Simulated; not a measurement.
# O7Cu3YBa2, r2SCAN: a self-consistent calculation at fixed positions

Program: an electronic-structure code (development build), plane waves with its own PAW datasets. The cell matches entry 1538678 of the Crystallography Open Database, at 1.042 times its volume per atom.

## Input

Lengths are in Å, energies in eV and positions fractional. Keys for the starting density, mixing and convergence are left out.

```yaml
crystal:
  lattice:
    - [3.87298046, 0.0, 0.0]
    - [0.0, 3.93381262, 0.0]
    - [0.0, 0.0, 11.82374298]
  atoms:
    - { symbol: O, position: [0.0, 0.5, 0.372] }
    - { symbol: O, position: [0.0, 0.5, 0.628] }
    - { symbol: Cu, position: [0.0, 0.0, 0.0] }
    - { symbol: "Y", position: [0.5, 0.5, 0.5] }
    - { symbol: Cu, position: [0.0, 0.0, 0.354] }
    - { symbol: Cu, position: [0.0, 0.0, 0.646] }
    - { symbol: O, position: [0.5, 0.0, 0.389] }
    - { symbol: O, position: [0.5, 0.0, 0.611] }
    - { symbol: O, position: [0.0, 0.5, 0.0] }
    - { symbol: O, position: [0.0, 0.0, 0.157] }
    - { symbol: O, position: [0.0, 0.0, 0.843] }
    - { symbol: Ba, position: [0.5, 0.5, 0.183] }
    - { symbol: Ba, position: [0.5, 0.5, 0.817] }
kpoints:
  mp_grid: { grid: [5, 5, 2], shift: [0.5, 0.0, 0.5] }
magnetization:
  spin_polarized: false
scf:
  occupations: { method: fermi_dirac }
  lower_state_search: "off"
hamiltonian:
  pseudopotentials: { kind: paw }
  xc: r2scan
basis:
  ecutwfc: 500
```

## Result

- Free energy: -39670.7069 eV per cell, -3051.5928 eV per atom (its zero depends on the PAW datasets)
- Energy extrapolated to zero smearing: -39670.6497 eV per cell
- Valence electrons: 130
- k-points at the start of the run: 9
- Spin: not polarised

Electrons near each atom are the smooth valence density's integral over a sphere (radii in Å: O 0.95, Cu 1.40, Y 1.40, Ba 1.40). The spheres may overlap, only waves up to 11 Å⁻¹ are summed, and the values aren't ionic charges.

| Atom | Electrons |
|---|---|
| O 1 | 5.70 |
| O 2 | 5.70 |
| Cu 3 | 19.27 |
| Y 4 | 8.87 |
| Cu 5 | 18.92 |
| Cu 6 | 18.92 |
| O 7 | 5.70 |
| O 8 | 5.70 |
| O 9 | 5.61 |
| O 10 | 5.65 |
| O 11 | 5.65 |
| Ba 12 | 7.38 |
| Ba 13 | 7.38 |

Long-wave Fourier components of the smooth valence density, as its integral over the cell times exp(-iG·r), in electrons:

| h k l | d, Å | Re | Im |
|---|---|---|---|
| 0 0 1 | 11.824 | -11.6 | 0.00 |
| 0 0 2 | 5.912 | 10.0 | 0.00 |
| 0 0 3 | 3.941 | 36.5 | 0.00 |
| 0 1 0 | 3.934 | 35.9 | 0.00 |
| 1 0 0 | 3.873 | 46.4 | 0.00 |
| 0 1 1 | 3.733 | -1.10 | 0.00 |
| 0 1 -1 | 3.733 | -1.10 | 0.00 |
| 1 0 1 | 3.681 | 10.6 | 0.00 |
| 1 0 -1 | 3.681 | 10.6 | 0.00 |
| 0 1 2 | 3.275 | 0.18 | 0.00 |
| 0 1 -2 | 3.275 | 0.18 | 0.00 |
| 1 0 2 | 3.240 | 5.61 | 0.00 |
| 1 0 -2 | 3.240 | 5.61 | 0.00 |
| 0 0 4 | 2.956 | -25.3 | 0.00 |

This state isn't known to be the ground state.
